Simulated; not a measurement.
# EuTi, PBE +U: a self-consistent calculation at fixed positions

Program: an electronic-structure code (development build), plane waves with its own PAW datasets. The cell is a known structure type with other elements put in, at an estimated volume. It was generated, and needn't be a real material.

## Input

Lengths are in Å, energies in eV and positions fractional. Keys for the starting density, mixing and convergence are left out.

```yaml
crystal:
  lattice:
    - [0.0, 2.705617, 2.705617]
    - [2.705617, 0.0, 2.705617]
    - [2.705617, 2.705617, 0.0]
  atoms:
    - { symbol: Eu, position: [0.0, 0.0, 0.0] }
    - { symbol: Ti, position: [0.5, 0.5, 0.5] }
kpoints:
  mp_grid: { grid: [6, 6, 6], shift: [0.0, 0.0, 0.0] }
magnetization:
  spin_polarized: false
scf:
  occupations: { method: fermi_dirac }
hamiltonian:
  pseudopotentials: { kind: paw }
  xc: pbe
  hubbard:
    projectors: all-electron-ortho-atomic
    sites:
      - { species: Eu, l: f, u_eff: 6.29 }
      - { species: Ti, l: d, u_eff: 6.39 }
basis:
  ecutwfc: 420
```

## Result

- Free energy: -11249.2189 eV per cell, -5624.6095 eV per atom (its zero depends on the PAW datasets)
- Energy extrapolated to zero smearing: -11249.1843 eV per cell
- Valence electrons: 29
- k-points at the start of the run: 112 (the crystal's symmetry wasn't imposed)
- Spin: not polarised

Electrons near each atom are the smooth valence density's integral over a sphere (radii in Å: Eu 1.40, Ti 1.40). The spheres may overlap, only waves up to 11 Å⁻¹ are summed, and the values aren't ionic charges.

| Atom | Electrons |
|---|---|
| Eu 1 | 15.22 |
| Ti 2 | 11.14 |

Eigenvalues of the Hubbard occupation matrices (for one spin):

- Eu 1 4f: 0.01 0.01 0.01 0.02 0.99 0.99 1.00
- Ti 2 3d: 0.10 0.12 0.17 0.18 0.82

Long-wave Fourier components of the smooth valence density, as its integral over the cell times exp(-iG·r), in electrons:

| h k l | d, Å | Re | Im |
|---|---|---|---|
| 0 0 1 | 3.124 | 2.39 | 0.00 |
| 0 1 0 | 3.124 | 2.39 | 0.00 |
| 1 0 0 | 3.124 | 2.39 | 0.00 |
| 1 1 1 | 3.124 | 2.39 | 0.00 |
| 0 1 1 | 2.706 | 15.2 | 0.00 |
| 1 0 1 | 2.706 | 15.2 | 0.00 |
| 1 1 0 | 2.706 | 15.3 | 0.00 |
| 0 1 -1 | 1.913 | 10.1 | 0.00 |
| 1 0 -1 | 1.913 | 10.1 | 0.00 |
| 1 1 2 | 1.913 | 9.66 | 0.00 |
| 1 2 1 | 1.913 | 10.1 | 0.00 |
| 1 -1 0 | 1.913 | 9.66 | 0.00 |
| 2 1 1 | 1.913 | 10.1 | 0.00 |
| 0 1 2 | 1.631 | 0.30 | 0.00 |

This state isn't known to be the ground state.
